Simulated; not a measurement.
# Cl8Sn4, PBE: a self-consistent calculation at fixed positions

Program: an electronic-structure code (development build), plane waves with its own PAW datasets. The cell is a slab in vacuum. It was generated, and needn't be a real material.

## Input

Lengths are in Å, energies in eV and positions fractional. Keys for the starting density, mixing and convergence are left out.

```yaml
crystal:
  lattice:
    - [10.012277, 0.0, 0.0]
    - [-1.878669, 8.59032, 0.0]
    - [0.0, 0.0, 15.54347]
  atoms:
    - { symbol: Cl, position: [0.825996, 0.983779, 0.006257] }
    - { symbol: Cl, position: [0.03076, 0.176298, 0.163099] }
    - { symbol: Cl, position: [0.621099, 0.536019, 0.042436] }
    - { symbol: Cl, position: [0.300034, 0.627471, 0.086956] }
    - { symbol: Cl, position: [0.937885, 0.534988, 0.172316] }
    - { symbol: Cl, position: [0.823116, 0.840683, 0.18719] }
    - { symbol: Cl, position: [0.323832, 0.008881, 0.151069] }
    - { symbol: Cl, position: [0.573243, 0.131617, 0.01594] }
    - { symbol: Sn, position: [0.018308, 0.851234, 0.078891] }
    - { symbol: Sn, position: [0.848044, 0.276028, 0.065749] }
    - { symbol: Sn, position: [0.394861, 0.312732, 0.057783] }
    - { symbol: Sn, position: [0.514032, 0.835508, 0.105807] }
kpoints:
  mp_grid: { grid: [2, 2, 1], shift: [0.5, 0.5, 0.0] }
magnetization:
  spin_polarized: false
scf:
  occupations: { method: fermi_dirac }
  lower_state_search: "off"
hamiltonian:
  pseudopotentials: { kind: paw }
  xc: pbe
basis:
  ecutwfc: 420
```

## Result

- Free energy: -32741.6160 eV per cell, -2728.4680 eV per atom (its zero depends on the PAW datasets)
- Energy extrapolated to zero smearing: -32741.6138 eV per cell
- Valence electrons: 112
- k-points at the start of the run: 2
- Spin: not polarised

Electrons near each atom are the smooth valence density's integral over a sphere (radii in Å: Cl 1.28, Sn 1.40). The spheres may overlap, only waves up to 11 Å⁻¹ are summed, and the values aren't ionic charges.

| Atom | Electrons |
|---|---|
| Cl 1 | 6.21 |
| Cl 2 | 6.14 |
| Cl 3 | 6.14 |
| Cl 4 | 6.18 |
| Cl 5 | 6.13 |
| Cl 6 | 6.18 |
| Cl 7 | 6.15 |
| Cl 8 | 6.19 |
| Sn 9 | 11.89 |
| Sn 10 | 11.91 |
| Sn 11 | 11.86 |
| Sn 12 | 11.91 |

Long-wave Fourier components of the smooth valence density, as its integral over the cell times exp(-iG·r), in electrons:

| h k l | d, Å | Re | Im |
|---|---|---|---|
| 0 0 1 | 15.543 | 87.0 | -55.4 |
| 1 0 0 | 9.781 | 0.38 | 10.8 |
| 0 1 0 | 8.590 | 13.6 | -0.25 |
| 1 0 1 | 8.278 | -3.33 | 2.75 |
| 1 0 -1 | 8.278 | -6.58 | 15.1 |
| 0 0 2 | 7.772 | 35.4 | -72.2 |
| 0 1 1 | 7.519 | 15.2 | -10.6 |
| 0 1 -1 | 7.519 | 3.86 | 3.02 |
| 1 -1 0 | 7.270 | 2.93 | 1.41 |
| 1 -1 1 | 6.586 | 2.58 | 0.20 |
| 1 -1 -1 | 6.586 | 1.09 | 1.99 |
| 1 0 2 | 6.085 | -13.2 | 4.83 |
| 1 0 -2 | 6.085 | -12.5 | 8.49 |
| 1 1 0 | 5.863 | 5.10 | 4.09 |

This state isn't known to be the ground state.
